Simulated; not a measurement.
# Cs2HgCl4, r2SCAN: a self-consistent calculation at fixed positions

Program: an electronic-structure code (development build), plane waves with its own PAW datasets. The cell is a known structure type with other elements put in, then strained and with its atoms displaced. It was generated, and needn't be a real material.

## Input

Lengths are in Å, energies in eV and positions fractional. Keys for the starting density, mixing and convergence are left out.

```yaml
crystal:
  lattice:
    - [-0.01217, 5.149985, 0.005317]
    - [5.147668, -0.01217, 0.002319]
    - [2.564029, 2.560377, -8.236251]
  atoms:
    - { symbol: Cs, position: [0.3632, 0.368738, 0.284515] }
    - { symbol: Cs, position: [0.660524, 0.652724, 0.70829] }
    - { symbol: Hg, position: [0.007416, 0.965128, 0.008524] }
    - { symbol: Cl, position: [0.150378, 0.13297, 0.696442] }
    - { symbol: Cl, position: [0.848648, 0.836041, 0.309029] }
    - { symbol: Cl, position: [0.496558, 0.008893, 0.006464] }
    - { symbol: Cl, position: [0.999888, 0.504196, 0.004901] }
kpoints:
  mp_grid: { grid: [4, 4, 3], shift: [0.0, 0.0, 0.0] }
magnetization:
  spin_polarized: false
scf:
  occupations: { method: fermi_dirac }
  lower_state_search: "off"
hamiltonian:
  pseudopotentials: { kind: paw }
  xc: r2scan
basis:
  ecutwfc: 500
```

## Result

- Free energy: -29545.0303 eV per cell, -4220.7186 eV per atom (its zero depends on the PAW datasets)
- Energy extrapolated to zero smearing: -29545.0303 eV per cell
- Valence electrons: 66
- k-points at the start of the run: 26
- Spin: not polarised

Electrons near each atom are the smooth valence density's integral over a sphere (radii in Å: Cs 1.40, Hg 1.40, Cl 1.28). The spheres may overlap, only waves up to 11 Å⁻¹ are summed, and the values aren't ionic charges.

| Atom | Electrons |
|---|---|
| Cs 1 | 6.69 |
| Cs 2 | 6.69 |
| Hg 3 | 18.62 |
| Cl 4 | 6.23 |
| Cl 5 | 6.26 |
| Cl 6 | 6.29 |
| Cl 7 | 6.32 |

Long-wave Fourier components of the smooth valence density, as its integral over the cell times exp(-iG·r), in electrons:

| h k l | d, Å | Re | Im |
|---|---|---|---|
| 0 0 1 | 8.240 | 23.4 | -1.45 |
| 1 0 0 | 4.918 | 16.0 | -0.36 |
| 0 1 0 | 4.915 | 15.4 | 4.51 |
| 1 0 1 | 4.913 | 15.2 | -1.39 |
| 0 1 1 | 4.912 | 15.2 | 3.29 |
| 0 0 2 | 4.120 | 8.78 | -2.47 |
| 1 0 -1 | 3.761 | 13.6 | -1.00 |
| 0 1 -1 | 3.758 | 13.0 | 2.11 |
| 0 1 2 | 3.755 | 13.3 | 0.66 |
| 1 0 2 | 3.753 | 13.1 | -2.17 |
| 1 -1 0 | 3.649 | 22.1 | -5.13 |
| 1 1 1 | 3.632 | 22.3 | 2.04 |
| 1 -1 -1 | 3.338 | 0.11 | -3.28 |
| 1 -1 1 | 3.336 | 0.53 | -4.10 |

This state isn't known to be the ground state.
